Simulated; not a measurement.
# Ag4S8, r2SCAN: a self-consistent calculation at fixed positions

Program: an electronic-structure code (development build), plane waves with its own PAW datasets. The cell is a known structure type with other elements put in, then strained and with its atoms displaced. It was generated, and needn't be a real material.

## Input

Lengths are in Å, energies in eV and positions fractional. Keys for the starting density, mixing and convergence are left out.

```yaml
crystal:
  lattice:
    - [3.194218, 5.427266, -0.10874]
    - [3.266259, -5.469512, 0.023019]
    - [3.120067, 0.059955, -6.619557]
  atoms:
    - { symbol: Ag, position: [0.476673, 0.921608, 0.868352] }
    - { symbol: Ag, position: [0.901964, 0.474413, 0.372001] }
    - { symbol: S, position: [0.801242, 0.047831, 0.557785] }
    - { symbol: S, position: [0.046705, 0.80537, 0.058252] }
    - { symbol: Ag, position: [0.141734, 0.280204, 0.920398] }
    - { symbol: Ag, position: [0.269196, 0.138812, 0.425865] }
    - { symbol: S, position: [0.598362, 0.799344, 0.399104] }
    - { symbol: S, position: [0.817991, 0.617126, 0.913012] }
    - { symbol: S, position: [0.738892, 0.204712, 0.037088] }
    - { symbol: S, position: [0.232586, 0.752289, 0.523901] }
    - { symbol: S, position: [0.488798, 0.416184, 0.592897] }
    - { symbol: S, position: [0.41299, 0.49612, 0.091431] }
kpoints:
  mp_grid: { grid: [4, 4, 3], shift: [0.5, 0.0, 0.0] }
magnetization:
  spin_polarized: false
scf:
  occupations: { method: gaussian, width: 0.0627 }
  lower_state_search: "off"
hamiltonian:
  pseudopotentials: { kind: paw }
  xc: r2scan
basis:
  ecutwfc: 500
```

## Result

- Free energy: -37660.6412 eV per cell, -3138.3868 eV per atom (its zero depends on the PAW datasets)
- Energy extrapolated to zero smearing: -37660.6412 eV per cell
- Valence electrons: 124
- k-points at the start of the run: 24
- Spin: not polarised

Electrons near each atom are the smooth valence density's integral over a sphere (radii in Å: Ag 1.40, S 1.32). The spheres may overlap, only waves up to 11 Å⁻¹ are summed, and the values aren't ionic charges.

| Atom | Electrons |
|---|---|
| Ag 1 | 18.21 |
| Ag 2 | 18.15 |
| S 3 | 5.43 |
| S 4 | 5.56 |
| Ag 5 | 18.28 |
| Ag 6 | 18.22 |
| S 7 | 5.36 |
| S 8 | 5.36 |
| S 9 | 5.36 |
| S 10 | 5.47 |
| S 11 | 5.42 |
| S 12 | 5.37 |

Long-wave Fourier components of the smooth valence density, as its integral over the cell times exp(-iG·r), in electrons:

| h k l | d, Å | Re | Im |
|---|---|---|---|
| 0 0 1 | 6.576 | -0.41 | 0.07 |
| 1 -1 0 | 5.447 | -6.40 | -0.38 |
| 0 1 0 | 5.172 | 2.51 | -15.7 |
| 0 1 1 | 5.115 | -0.05 | 16.1 |
| 1 0 1 | 5.112 | 2.80 | -15.4 |
| 1 0 0 | 5.077 | 1.26 | -15.0 |
| 1 -1 1 | 4.246 | -16.5 | 19.2 |
| 1 -1 -1 | 4.145 | 15.0 | 19.8 |
| 0 1 -1 | 3.475 | 6.50 | -10.8 |
| 1 0 2 | 3.451 | 15.3 | -6.69 |
| 0 1 2 | 3.424 | 14.7 | -6.66 |
| 1 0 -1 | 3.418 | -8.15 | 10.2 |
| 0 0 2 | 3.288 | 28.0 | 42.5 |
| 1 1 1 | 3.230 | -2.88 | 1.24 |

This state isn't known to be the ground state.
